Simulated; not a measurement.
# CH4, r2SCAN: a self-consistent calculation at fixed positions

Program: an electronic-structure code (development build), plane waves with its own PAW datasets. The system is an isolated atom, molecule or cluster in a periodic box.

## Input

Lengths are in Å, energies in eV and positions fractional. Keys for the starting density, mixing and convergence are left out.

```yaml
crystal:
  lattice:
    - [11.375867, 0.0, 0.0]
    - [0.0, 11.631914, 0.0]
    - [0.0, 0.0, 11.660115]
  atoms:
    - { symbol: C, position: [0.507776412, 0.519954997, 0.499253345] }
    - { symbol: H, position: [0.483673027, 0.428188524, 0.494054546] }
    - { symbol: H, position: [0.437826153, 0.571811476, 0.501820887] }
    - { symbol: H, position: [0.562173847, 0.528928642, 0.572847096] }
    - { symbol: H, position: [0.558906628, 0.547356496, 0.427152904] }
kpoints:
  mp_grid: { grid: [1, 1, 1], shift: [0.0, 0.0, 0.0] }
magnetization:
  spin_polarized: false
scf:
  occupations: { method: fixed }
  lower_state_search: "off"
hamiltonian:
  pseudopotentials: { kind: paw }
  xc: r2scan
basis:
  ecutwfc: 500
```

## Result

- Free energy: -316.4918 eV per cell, -63.2984 eV per atom (its zero depends on the PAW datasets)
- Valence electrons: 8
- k-points at the start of the run: 1
- Spin: not polarised

Electrons near each atom are the smooth valence density's integral over a sphere (radii in Å: C 1.06, H 0.66). The spheres may overlap, only waves up to 11 Å⁻¹ are summed, and the values aren't ionic charges.

| Atom | Electrons |
|---|---|
| C 1 | 4.75 |
| H 2 | 0.86 |
| H 3 | 1.00 |
| H 4 | 0.91 |
| H 5 | 0.90 |

Long-wave Fourier components of the smooth valence density, as its integral over the cell times exp(-iG·r), in electrons:

| h k l | d, Å | Re | Im |
|---|---|---|---|
| 0 0 1 | 11.660 | -7.55 | -0.04 |
| 0 1 0 | 11.632 | -7.48 | 0.94 |
| 1 0 0 | 11.376 | -7.52 | 0.44 |
| 0 1 1 | 8.235 | 7.08 | -0.84 |
| 0 1 -1 | 8.235 | 7.04 | -0.90 |
| 1 0 1 | 8.143 | 7.11 | -0.32 |
| 1 0 -1 | 8.143 | 7.12 | -0.41 |
| 1 1 0 | 8.133 | 6.96 | -1.29 |
| 1 -1 0 | 8.133 | 7.11 | 0.41 |
| 1 1 1 | 6.671 | -6.61 | 1.14 |
| 1 1 -1 | 6.671 | -6.58 | 1.18 |
| 1 -1 1 | 6.671 | -6.68 | -0.47 |
| 1 -1 -1 | 6.671 | -6.73 | -0.37 |
| 0 0 2 | 5.830 | 6.37 | 0.08 |

This state isn't known to be the ground state.
